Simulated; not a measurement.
# LuKS2, PBE: a self-consistent calculation at fixed positions

Program: an electronic-structure code (development build), plane waves with its own PAW datasets. The cell is strained, with displaced atoms. It was generated, and needn't be a real material.

## Input

Lengths are in Å, energies in eV and positions fractional. Keys for the starting density, mixing and convergence are left out.

```yaml
crystal:
  lattice:
    - [3.84019, 0.003171, 0.014161]
    - [-1.917349, 3.329088, 0.014582]
    - [-1.893036, 1.154818, 7.15509]
  atoms:
    - { symbol: Lu, position: [0.520209, 0.556542, 0.485521] }
    - { symbol: K, position: [0.992659, 0.983473, 0.963706] }
    - { symbol: S, position: [0.244918, 0.83713, 0.712101] }
    - { symbol: S, position: [0.799853, 0.210523, 0.281749] }
kpoints:
  mp_grid: { grid: [6, 6, 3], shift: [0.0, 0.0, 0.0] }
magnetization:
  spin_polarized: false
scf:
  occupations: { method: fermi_dirac }
  lower_state_search: "off"
hamiltonian:
  pseudopotentials: { kind: paw }
  xc: pbe
basis:
  ecutwfc: 420
```

## Result

- Free energy: -18080.9610 eV per cell, -4520.2402 eV per atom (its zero depends on the PAW datasets)
- Energy extrapolated to zero smearing: -18080.9610 eV per cell
- Valence electrons: 46
- k-points at the start of the run: 56
- Spin: not polarised

Electrons near each atom are the smooth valence density's integral over a sphere (radii in Å: Lu 1.40, K 1.40, S 1.32). The spheres may overlap, only waves up to 11 Å⁻¹ are summed, and the values aren't ionic charges.

| Atom | Electrons |
|---|---|
| Lu 1 | 22.93 |
| K 2 | 7.97 |
| S 3 | 5.46 |
| S 4 | 5.48 |

Long-wave Fourier components of the smooth valence density, as its integral over the cell times exp(-iG·r), in electrons:

| h k l | d, Å | Re | Im |
|---|---|---|---|
| 0 0 1 | 7.154 | -17.5 | -0.33 |
| 0 0 2 | 3.577 | 17.3 | 5.71 |
| 1 0 0 | 3.296 | -11.3 | 2.38 |
| 1 -1 -1 | 3.285 | -14.8 | -3.99 |
| 0 1 0 | 3.285 | -8.98 | 6.49 |
| 0 1 1 | 3.192 | 16.3 | -2.14 |
| 1 -1 0 | 3.176 | 17.6 | 3.68 |
| 1 0 -1 | 3.168 | 16.7 | -3.85 |
| 1 0 1 | 2.845 | 25.8 | 0.14 |
| 1 -1 -2 | 2.826 | 25.6 | -1.69 |
| 0 1 -1 | 2.813 | 23.4 | -8.33 |
| 0 1 2 | 2.648 | -11.7 | 5.10 |
| 1 -1 1 | 2.628 | -7.72 | -4.16 |
| 1 0 -2 | 2.615 | -9.88 | 2.87 |

This state isn't known to be the ground state.
